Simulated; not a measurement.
# Pd2O2, a composed functional: a self-consistent calculation at fixed positions

Program: an electronic-structure code (development build), plane waves with its own PAW datasets. The cell is a known structure type with other elements put in, at an estimated volume. It was generated, and needn't be a real material.

## Input

Lengths are in Å, energies in eV and positions fractional. Keys for the starting density, mixing and convergence are left out.

```yaml
crystal:
  lattice:
    - [0.0, 2.237612, 2.237612]
    - [4.475224, 0.0, 4.475224]
    - [2.237612, 2.237612, 0.0]
  atoms:
    - { symbol: Pd, position: [0.0, 0.0, 0.0] }
    - { symbol: Pd, position: [0.0, 0.5, 0.0] }
    - { symbol: O, position: [0.5, 0.25, 0.5] }
    - { symbol: O, position: [0.5, 0.75, 0.5] }
kpoints:
  mp_grid: { grid: [7, 4, 7], shift: [0.0, 0.0, 0.0] }
magnetization:
  spin_polarized: false
scf:
  occupations: { method: fermi_dirac }
hamiltonian:
  pseudopotentials: { kind: paw }
  xc:
    exchange: { pbe: { weight: 1.0, kappa: 0.67, mu: 0.1981 } }
    correlation: lda
basis:
  ecutwfc: 420
```

## Result

- Free energy: -15152.9466 eV per cell, -3788.2367 eV per atom (its zero depends on the PAW datasets)
- Energy extrapolated to zero smearing: -15152.8988 eV per cell
- Valence electrons: 48
- k-points at the start of the run: 60
- Spin: not polarised

Electrons near each atom are the smooth valence density's integral over a sphere (radii in Å: Pd 1.40, O 0.95). The spheres may overlap, only waves up to 11 Å⁻¹ are summed, and the values aren't ionic charges.

| Atom | Electrons |
|---|---|
| Pd 1 | 17.21 |
| Pd 2 | 17.21 |
| O 3 | 5.59 |
| O 4 | 5.59 |

Long-wave Fourier components of the smooth valence density, as the integral over the cell of the density times exp(-iG·r), in electrons:

| h k l | d, Å | Re | Im |
|---|---|---|---|
| 0 0 1 | 2.584 | 12.5 | 0.00 |
| 0 2 0 | 2.584 | 12.5 | 0.00 |
| 1 0 0 | 2.584 | 12.5 | 0.00 |
| 1 2 1 | 2.584 | 12.5 | 0.00 |
| 0 2 1 | 2.238 | 24.3 | 0.00 |
| 1 0 1 | 2.238 | 24.3 | 0.00 |
| 1 2 0 | 2.238 | 24.3 | 0.00 |
| 0 2 -1 | 1.582 | 13.7 | 0.00 |
| 1 0 -1 | 1.582 | 13.7 | 0.00 |
| 1 2 2 | 1.582 | 13.7 | 0.00 |
| 1 4 1 | 1.582 | 13.7 | 0.00 |
| 1 -2 0 | 1.582 | 13.7 | 0.00 |
| 2 2 1 | 1.582 | 13.7 | 0.00 |
| 0 2 2 | 1.349 | 3.51 | 0.00 |

This state isn't known to be the ground state.
